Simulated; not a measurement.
# PSi, PBE: a self-consistent calculation at fixed positions

Program: an electronic-structure code (development build), plane waves with its own PAW datasets. The cell matches entry 1541640 of the Crystallography Open Database, at 1.021 times its volume per atom.

## Input

Lengths are in Å, energies in eV and positions fractional. Keys for the starting density, mixing and convergence are left out.

```yaml
crystal:
  lattice:
    - [0.0, 2.63885, 2.63885]
    - [2.63885, 0.0, 2.63885]
    - [2.63885, 2.63885, 0.0]
  atoms:
    - { symbol: P, position: [0.25, 0.25, 0.25] }
    - { symbol: Si, position: [0.0, 0.0, 0.0] }
kpoints:
  mp_grid: { grid: [6, 6, 6], shift: [0.0, 0.0, 0.0] }
magnetization:
  spin_polarized: false
scf:
  occupations: { method: methfessel_paxton, width: 0.1052 }
  lower_state_search: "off"
hamiltonian:
  pseudopotentials: { kind: paw }
  xc: pbe
basis:
  ecutwfc: 420
```

## Result

- Free energy: -1391.1174 eV per cell, -695.5587 eV per atom (its zero depends on the PAW datasets)
- Energy extrapolated to zero smearing: -1391.1161 eV per cell
- Valence electrons: 9
- k-points at the start of the run: 16
- Spin: not polarised

Electrons near each atom are the smooth valence density's integral over a sphere (radii in Å: P 1.39, Si 1.40). The spheres may overlap, only waves up to 11 Å⁻¹ are summed, and the values aren't ionic charges.

| Atom | Electrons |
|---|---|
| P 1 | 4.86 |
| Si 2 | 3.65 |

Long-wave Fourier components of the smooth valence density, as the integral over the cell of the density times exp(-iG·r), in electrons:

| h k l | d, Å | Re | Im |
|---|---|---|---|
| 0 0 1 | 3.047 | 1.09 | -1.83 |
| 0 1 0 | 3.047 | 1.09 | -1.83 |
| 1 0 0 | 3.047 | 1.09 | -1.83 |
| 1 1 1 | 3.047 | 1.09 | 1.83 |
| 0 1 1 | 2.639 | -0.60 | 0.00 |
| 1 0 1 | 2.639 | -0.60 | 0.00 |
| 1 1 0 | 2.639 | -0.60 | 0.00 |
| 1 2 1 | 1.866 | 0.10 | 0.00 |
| 2 1 1 | 1.866 | 0.10 | 0.00 |
| 0 1 -1 | 1.866 | 0.10 | 0.00 |
| 1 0 -1 | 1.866 | 0.10 | 0.00 |
| 1 1 2 | 1.866 | 0.10 | 0.00 |
| 1 -1 0 | 1.866 | 0.10 | 0.00 |
| 0 1 2 | 1.591 | -0.23 | -0.19 |

This state isn't known to be the ground state.
